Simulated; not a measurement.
# KH, r2SCANh: a self-consistent calculation at fixed positions

Program: an electronic-structure code (development build), plane waves with its own PAW datasets. The cell matches entry 9008653 of the Crystallography Open Database, at 1.024 times its volume per atom.

## Input

Lengths are in Å, energies in eV and positions fractional. Keys for the starting density, mixing and convergence are left out.

```yaml
crystal:
  lattice:
    - [0.0, 2.872242, 2.872242]
    - [2.872242, 0.0, 2.872242]
    - [2.872242, 2.872242, 0.0]
  atoms:
    - { symbol: K, position: [0.0, 0.0, 0.0] }
    - { symbol: H, position: [0.5, 0.5, 0.5] }
kpoints:
  mp_grid: { grid: [3, 3, 3], shift: [0, 0, 0] }
magnetization:
  spin_polarized: false
scf:
  occupations: { method: fermi_dirac, width: 0.0768 }
hamiltonian:
  pseudopotentials: { kind: paw }
  xc: r2scanh
basis:
  ecutwfc: 500
```

## Result

The hybrid ran on the mesh above. Its free energy and density were then corrected to a 5×5×5 mesh, by adding the change that an r2SCAN run showed between the two meshes.

- Free energy: -1558.9670 eV per cell, -779.4835 eV per atom (its zero depends on the PAW datasets)
- Valence electrons: 10
- k-points at the start of the run: 4
- Spin: not polarised

Electrons near each atom are the smooth valence density's integral over a sphere (radii in Å: K 1.40, H 0.66). The spheres may overlap, only waves up to 11 Å⁻¹ are summed, and the values aren't ionic charges.

| Atom | Electrons |
|---|---|
| K 1 | 7.81 |
| H 2 | 0.61 |

Long-wave Fourier components of the smooth valence density, as its integral over the cell times exp(-iG·r), in electrons:

| h k l | d, Å | Re | Im |
|---|---|---|---|
| 1 1 1 | 3.317 | 4.56 | 0.00 |
| 0 0 1 | 3.317 | 4.56 | 0.00 |
| 0 1 0 | 3.317 | 4.56 | 0.00 |
| 1 0 0 | 3.317 | 4.56 | 0.00 |
| 0 1 1 | 2.872 | 5.69 | 0.00 |
| 1 0 1 | 2.872 | 5.69 | 0.00 |
| 1 1 0 | 2.872 | 5.69 | 0.00 |
| 1 2 1 | 2.031 | 3.48 | 0.00 |
| 2 1 1 | 2.031 | 3.48 | 0.00 |
| 0 1 -1 | 2.031 | 3.48 | 0.00 |
| 1 0 -1 | 2.031 | 3.48 | 0.00 |
| 1 1 2 | 2.031 | 3.48 | 0.00 |
| 1 -1 0 | 2.031 | 3.48 | 0.00 |
| 0 2 1 | 1.732 | 1.82 | 0.00 |

This state isn't known to be the ground state.
